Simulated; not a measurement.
# Sm3As3Mg3, r2SCAN: a self-consistent calculation at fixed positions

Program: an electronic-structure code (development build), plane waves with its own PAW datasets. The cell is a known structure type with other elements put in, then strained and with its atoms displaced. It was generated, and needn't be a real material.

## Input

Lengths are in Å, energies in eV and positions fractional. Keys for the starting density, mixing and convergence are left out.

```yaml
crystal:
  lattice:
    - [3.804446, 6.3536, 0.069274]
    - [-3.569508, 6.217958, 0.067036]
    - [0.001382, 0.048617, 4.476018]
  atoms:
    - { symbol: Sm, position: [0.589175, 0.427346, 0.026106] }
    - { symbol: Sm, position: [0.435872, 0.998665, 0.010034] }
    - { symbol: Sm, position: [0.004057, 0.563427, 0.986682] }
    - { symbol: As, position: [0.017725, 0.991895, 0.013385] }
    - { symbol: Mg, position: [0.244496, 0.763586, 0.492679] }
    - { symbol: Mg, position: [0.759694, 0.994312, 0.502597] }
    - { symbol: Mg, position: [0.996909, 0.251222, 0.522357] }
    - { symbol: As, position: [0.345045, 0.338182, 0.486894] }
    - { symbol: As, position: [0.660018, 0.66819, 0.492317] }
kpoints:
  mp_grid: { grid: [3, 3, 4], shift: [0.5, 0.5, 0.0] }
magnetization:
  spin_polarized: false
scf:
  occupations: { method: fermi_dirac }
  lower_state_search: standard
hamiltonian:
  pseudopotentials: { kind: paw }
  xc: r2scan
basis:
  ecutwfc: 500
```

## Result

- Free energy: -45139.7888 eV per cell, -5015.5321 eV per atom (its zero depends on the PAW datasets)
- Energy extrapolated to zero smearing: -45139.5686 eV per cell
- Valence electrons: 123
- k-points at the start of the run: 19
- Spin: not polarised

Electrons near each atom are the smooth valence density's integral over a sphere (radii in Å: Sm 1.40, As 1.40, Mg 1.40). The spheres may overlap, only waves up to 11 Å⁻¹ are summed, and the values aren't ionic charges.

| Atom | Electrons |
|---|---|
| Sm 1 | 13.76 |
| Sm 2 | 13.76 |
| Sm 3 | 13.75 |
| As 4 | 14.08 |
| Mg 5 | 8.99 |
| Mg 6 | 8.95 |
| Mg 7 | 8.97 |
| As 8 | 14.16 |
| As 9 | 14.21 |

Long-wave Fourier components of the smooth valence density, as its integral over the cell times exp(-iG·r), in electrons:

| h k l | d, Å | Re | Im |
|---|---|---|---|
| 1 0 0 | 6.462 | -2.02 | 0.45 |
| 1 1 0 | 6.281 | -0.36 | -2.08 |
| 0 1 0 | 6.256 | -1.67 | 0.66 |
| 0 0 1 | 4.475 | -2.34 | -3.45 |
| 2 1 0 | 3.700 | 16.0 | 0.67 |
| 1 0 1 | 3.699 | 7.27 | 3.38 |
| 1 -1 0 | 3.685 | 13.2 | -3.97 |
| 1 1 1 | 3.683 | 5.06 | -4.20 |
| 1 0 -1 | 3.660 | 7.78 | -4.35 |
| 0 1 1 | 3.659 | 6.34 | -0.43 |
| 0 1 -1 | 3.622 | 6.14 | -0.37 |
| 1 1 -1 | 3.608 | 4.15 | 0.87 |
| 1 2 0 | 3.584 | 15.2 | -1.41 |
| 2 0 0 | 3.231 | 14.4 | -3.57 |

This state isn't known to be the ground state.
